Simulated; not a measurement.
# Ba2In4Ge2, PBE: a self-consistent calculation at fixed positions

Program: an electronic-structure code (development build), plane waves with its own PAW datasets. The cell is a known structure type with other elements put in, at an estimated volume. It was generated, and needn't be a real material.

## Input

Lengths are in Å, energies in eV and positions fractional. Keys for the starting density, mixing and convergence are left out.

```yaml
crystal:
  lattice:
    - [4.446961, 0.0, 0.0]
    - [2.223481, -5.774629, 0.0]
    - [0.0, 0.0, -8.085384]
  atoms:
    - { symbol: Ba, position: [0.05421, 0.89158, 0.75] }
    - { symbol: Ba, position: [0.94579, 0.10842, 0.25] }
    - { symbol: In, position: [0.33619, 0.32762, 0.94503] }
    - { symbol: In, position: [0.66381, 0.67238, 0.44503] }
    - { symbol: In, position: [0.66381, 0.67238, 0.05497] }
    - { symbol: In, position: [0.33619, 0.32762, 0.55497] }
    - { symbol: Ge, position: [0.78136, 0.43728, 0.75] }
    - { symbol: Ge, position: [0.21864, 0.56272, 0.25] }
kpoints:
  mp_grid: { grid: [4, 3, 3], shift: [0.5, 0.5, 0.0] }
magnetization:
  spin_polarized: false
scf:
  occupations: { method: gaussian, width: 0.1486 }
  lower_state_search: "off"
hamiltonian:
  pseudopotentials: { kind: paw }
  xc: pbe
basis:
  ecutwfc: 420
```

## Result

- Free energy: -42881.9522 eV per cell, -5360.2440 eV per atom (its zero depends on the PAW datasets)
- Energy extrapolated to zero smearing: -42881.9394 eV per cell
- Valence electrons: 100
- k-points at the start of the run: 12
- Spin: not polarised

Electrons near each atom are the smooth valence density's integral over a sphere (radii in Å: Ba 1.40, In 1.40, Ge 1.40). The spheres may overlap, only waves up to 11 Å⁻¹ are summed, and the values aren't ionic charges.

| Atom | Electrons |
|---|---|
| Ba 1 | 7.43 |
| Ba 2 | 7.43 |
| In 3 | 11.54 |
| In 4 | 11.54 |
| In 5 | 11.54 |
| In 6 | 11.54 |
| Ge 7 | 13.02 |
| Ge 8 | 13.02 |

Long-wave Fourier components of the smooth valence density, as its integral over the cell times exp(-iG·r), in electrons:

| h k l | d, Å | Re | Im |
|---|---|---|---|
| 0 1 0 | 5.775 | -32.4 | 0.00 |
| 0 1 1 | 4.699 | 13.4 | 0.00 |
| 0 1 -1 | 4.699 | -13.4 | 0.00 |
| 1 0 0 | 4.150 | -5.06 | 0.00 |
| 1 1 0 | 4.150 | -5.05 | 0.00 |
| 0 0 2 | 4.043 | -3.96 | 0.00 |
| 1 0 1 | 3.692 | -7.81 | 0.00 |
| 1 0 -1 | 3.692 | 7.81 | 0.00 |
| 1 1 1 | 3.692 | 7.81 | 0.00 |
| 1 1 -1 | 3.692 | -7.81 | 0.00 |
| 0 1 2 | 3.312 | 0.82 | 0.00 |
| 0 1 -2 | 3.312 | 0.82 | 0.00 |
| 1 2 0 | 2.911 | 22.0 | 0.00 |
| 1 -1 0 | 2.911 | 22.0 | 0.00 |

This state isn't known to be the ground state.
